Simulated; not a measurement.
# ZnAgF3Mn, PBE: a self-consistent calculation at fixed positions

Program: an electronic-structure code (development build), plane waves with its own PAW datasets. The cell is a crystal's, with a point defect. It was generated, and needn't be a real material.

## Input

Lengths are in Å, energies in eV and positions fractional. Keys for the starting density, mixing and convergence are left out.

```yaml
crystal:
  lattice:
    - [4.106767, -0.062224, 0.004778]
    - [-0.062224, 4.15, -0.016338]
    - [0.004778, -0.016338, 4.072743]
  atoms:
    - { symbol: Zn, position: [0.491807, 0.500594, 0.499637] }
    - { symbol: Ag, position: [0.994983, 0.999251, 0.000895] }
    - { symbol: F, position: [0.505207, 0.500899, 0.008213] }
    - { symbol: F, position: [0.991926, 0.491832, 0.503237] }
    - { symbol: F, position: [0.502881, 0.997364, 0.505026] }
    - { symbol: Mn, position: [0.837798, 0.148263, 0.504926] }
kpoints:
  mp_grid: { grid: [5, 4, 5], shift: [0.0, 0.0, 0.5] }
magnetization:
  spin_polarized: false
scf:
  occupations: { method: fermi_dirac }
  lower_state_search: "off"
hamiltonian:
  pseudopotentials: { kind: paw }
  xc: pbe
basis:
  ecutwfc: 420
```

## Result

- Free energy: -17223.8989 eV per cell, -2870.6498 eV per atom (its zero depends on the PAW datasets)
- Energy extrapolated to zero smearing: -17223.8197 eV per cell
- Valence electrons: 67
- k-points at the start of the run: 51
- Spin: not polarised

Electrons near each atom are the smooth valence density's integral over a sphere (radii in Å: Zn 1.40, Ag 1.40, F 0.96, Mn 1.40). The spheres may overlap, only waves up to 11 Å⁻¹ are summed, and the values aren't ionic charges.

| Atom | Electrons |
|---|---|
| Zn 1 | 11.94 |
| Ag 2 | 18.35 |
| F 3 | 6.70 |
| F 4 | 7.00 |
| F 5 | 7.08 |
| Mn 6 | 18.73 |

Long-wave Fourier components of the smooth valence density, as its integral over the cell times exp(-iG·r), in electrons:

| h k l | d, Å | Re | Im |
|---|---|---|---|
| 0 1 0 | 4.149 | 6.63 | -9.95 |
| 1 0 0 | 4.105 | 5.72 | 11.0 |
| 0 0 1 | 4.073 | -12.4 | 0.26 |
| 1 -1 0 | 2.963 | 11.8 | 10.4 |
| 0 1 -1 | 2.918 | 8.88 | 8.01 |
| 0 1 1 | 2.895 | 9.35 | 8.92 |
| 1 0 1 | 2.894 | 9.54 | -7.76 |
| 1 0 -1 | 2.888 | 10.1 | -8.41 |
| 1 1 0 | 2.875 | 25.6 | 1.01 |
| 1 -1 1 | 2.404 | 20.2 | -9.18 |
| 1 -1 -1 | 2.388 | 20.6 | -7.80 |
| 1 1 -1 | 2.353 | 7.85 | -0.21 |
| 1 1 1 | 2.344 | 7.77 | -0.76 |
| 0 2 0 | 2.074 | 25.6 | -6.99 |

This state isn't known to be the ground state.
